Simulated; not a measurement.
# As4Ru6, r2SCAN: a self-consistent calculation at fixed positions

Program: an electronic-structure code (development build), plane waves with its own PAW datasets. The cell is a known structure type with other elements put in, at an estimated volume. It was generated, and needn't be a real material.

## Input

Lengths are in Å, energies in eV and positions fractional. Keys for the starting density, mixing and convergence are left out.

```yaml
crystal:
  lattice:
    - [0.0, 3.31710597, 0.0]
    - [5.94500105, -1.65855299, 0.0]
    - [0.72159944, 0.0, -8.24791795]
  atoms:
    - { symbol: As, position: [0.205, 0.41, 0.855] }
    - { symbol: As, position: [0.795, 0.59, 0.145] }
    - { symbol: As, position: [0.615, 0.23, 0.555] }
    - { symbol: As, position: [0.385, 0.77, 0.445] }
    - { symbol: Ru, position: [0.032, 0.064, 0.718] }
    - { symbol: Ru, position: [0.968, 0.936, 0.282] }
    - { symbol: Ru, position: [0.78, 0.56, 0.663] }
    - { symbol: Ru, position: [0.22, 0.44, 0.337] }
    - { symbol: Ru, position: [0.375, 0.75, 0.966] }
    - { symbol: Ru, position: [0.625, 0.25, 0.034] }
kpoints:
  mp_grid: { grid: [6, 3, 3], shift: [0.0, 0.5, 0.0] }
magnetization:
  spin_polarized: false
scf:
  occupations: { method: fermi_dirac }
  lower_state_search: "off"
hamiltonian:
  pseudopotentials: { kind: paw }
  xc: r2scan
basis:
  ecutwfc: 500
```

## Result

- Free energy: -54796.5778 eV per cell, -5479.6578 eV per atom (its zero depends on the PAW datasets)
- Energy extrapolated to zero smearing: -54796.4237 eV per cell
- Valence electrons: 156
- k-points at the start of the run: 28
- Spin: not polarised

Electrons near each atom are the smooth valence density's integral over a sphere (radii in Å: As 1.40, Ru 1.40). The spheres may overlap, only waves up to 11 Å⁻¹ are summed, and the values aren't ionic charges.

| Atom | Electrons |
|---|---|
| As 1 | 14.96 |
| As 2 | 14.96 |
| As 3 | 14.76 |
| As 4 | 14.76 |
| Ru 5 | 15.26 |
| Ru 6 | 15.26 |
| Ru 7 | 15.42 |
| Ru 8 | 15.42 |
| Ru 9 | 15.27 |
| Ru 10 | 15.27 |

Long-wave Fourier components of the smooth valence density, as its integral over the cell times exp(-iG·r), in electrons:

| h k l | d, Å | Re | Im |
|---|---|---|---|
| 0 0 1 | 8.248 | -1.52 | 0.00 |
| 0 1 0 | 5.922 | -19.4 | 0.00 |
| 0 1 1 | 5.022 | 7.31 | 0.00 |
| 0 1 -1 | 4.623 | -23.3 | 0.00 |
| 0 0 2 | 4.124 | 1.01 | 0.00 |
| 0 1 2 | 3.532 | -10.4 | 0.00 |
| 0 1 -2 | 3.254 | 5.25 | 0.00 |
| 1 -1 0 | 3.194 | -0.42 | 0.00 |
| 1 0 0 | 3.194 | -0.42 | 0.00 |
| 1 0 1 | 3.002 | -0.31 | 0.00 |
| 1 -1 -1 | 3.002 | -0.31 | 0.00 |
| 0 2 0 | 2.961 | -2.74 | 0.00 |
| 1 0 -1 | 2.955 | -2.57 | 0.00 |
| 1 -1 1 | 2.955 | -2.57 | 0.00 |

This state isn't known to be the ground state.
